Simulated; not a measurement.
# CdF6Zn, PBE with spin-orbit coupling: a self-consistent calculation at fixed positions

Program: an electronic-structure code (development build), plane waves with its own PAW datasets. The cell is a known structure type with other elements put in, then strained and with its atoms displaced. It was generated, and needn't be a real material.

## Input

Lengths are in Å, energies in eV and positions fractional. Keys for the starting density, mixing and convergence are left out.

```yaml
crystal:
  lattice:
    - [2.526028, 4.507625, 0.06161]
    - [-2.690498, 4.602582, 0.003084]
    - [0.107807, -3.002918, 4.703764]
  atoms:
    - { symbol: Cd, position: [0.503056, 0.499769, 0.493107] }
    - { symbol: F, position: [0.247464, 0.60788, 0.74422] }
    - { symbol: F, position: [0.918996, 0.235784, 0.789562] }
    - { symbol: F, position: [0.611958, 0.906568, 0.750229] }
    - { symbol: F, position: [0.749924, 0.388277, 0.226542] }
    - { symbol: F, position: [0.097718, 0.782158, 0.275817] }
    - { symbol: F, position: [0.360327, 0.091628, 0.242602] }
    - { symbol: Zn, position: [0.993946, 0.021349, 0.997804] }
kpoints:
  mp_grid: { grid: [4, 4, 4], shift: [0.5, 0.5, 0.5] }
magnetization:
  noncollinear: true
  spin_orbit: true
scf:
  occupations: { method: fermi_dirac }
hamiltonian:
  pseudopotentials: { kind: paw_fr }
  xc: pbe
basis:
  ecutwfc: 420
```

## Result

- Free energy: -16421.9685 eV per cell, -2052.7461 eV per atom (its zero depends on the PAW datasets)
- Energy extrapolated to zero smearing: -16421.8385 eV per cell
- Valence electrons: 74
- k-points at the start of the run: 32
- Spin: spinor wavefunctions, with every site's spin moment under 0.01 μB

Electrons near each atom are the smooth valence density's integral over a sphere (radii in Å: Cd 1.40, F 0.96, Zn 1.40). The spheres may overlap, only waves up to 11 Å⁻¹ are summed, and the values aren't ionic charges.

| Atom | Electrons |
|---|---|
| Cd 1 | 18.78 |
| F 2 | 6.63 |
| F 3 | 6.66 |
| F 4 | 6.60 |
| F 5 | 6.65 |
| F 6 | 6.59 |
| F 7 | 6.63 |
| Zn 8 | 12.06 |

Long-wave Fourier components of the smooth valence density, as its integral over the cell times exp(-iG·r), in electrons:

| h k l | d, Å | Re | Im |
|---|---|---|---|
| 0 0 1 | 4.724 | -5.02 | -0.61 |
| 0 1 0 | 4.356 | -3.84 | -1.46 |
| 1 1 -1 | 4.316 | -3.08 | -1.54 |
| 1 0 0 | 4.282 | -4.45 | -0.67 |
| 0 1 -1 | 3.879 | 26.6 | -4.48 |
| 1 1 0 | 3.856 | 27.9 | -2.97 |
| 1 0 -1 | 3.727 | 27.1 | 1.87 |
| 1 0 1 | 2.810 | 18.5 | 2.28 |
| 0 1 1 | 2.789 | 18.0 | -3.95 |
| 1 1 -2 | 2.776 | 18.0 | -3.11 |
| 1 2 -1 | 2.666 | 5.50 | -3.09 |
| 1 -1 0 | 2.607 | 7.29 | 0.91 |
| 2 1 -1 | 2.582 | 3.20 | -2.56 |
| 0 1 -2 | 2.426 | -6.03 | -1.99 |

This state isn't known to be the ground state.
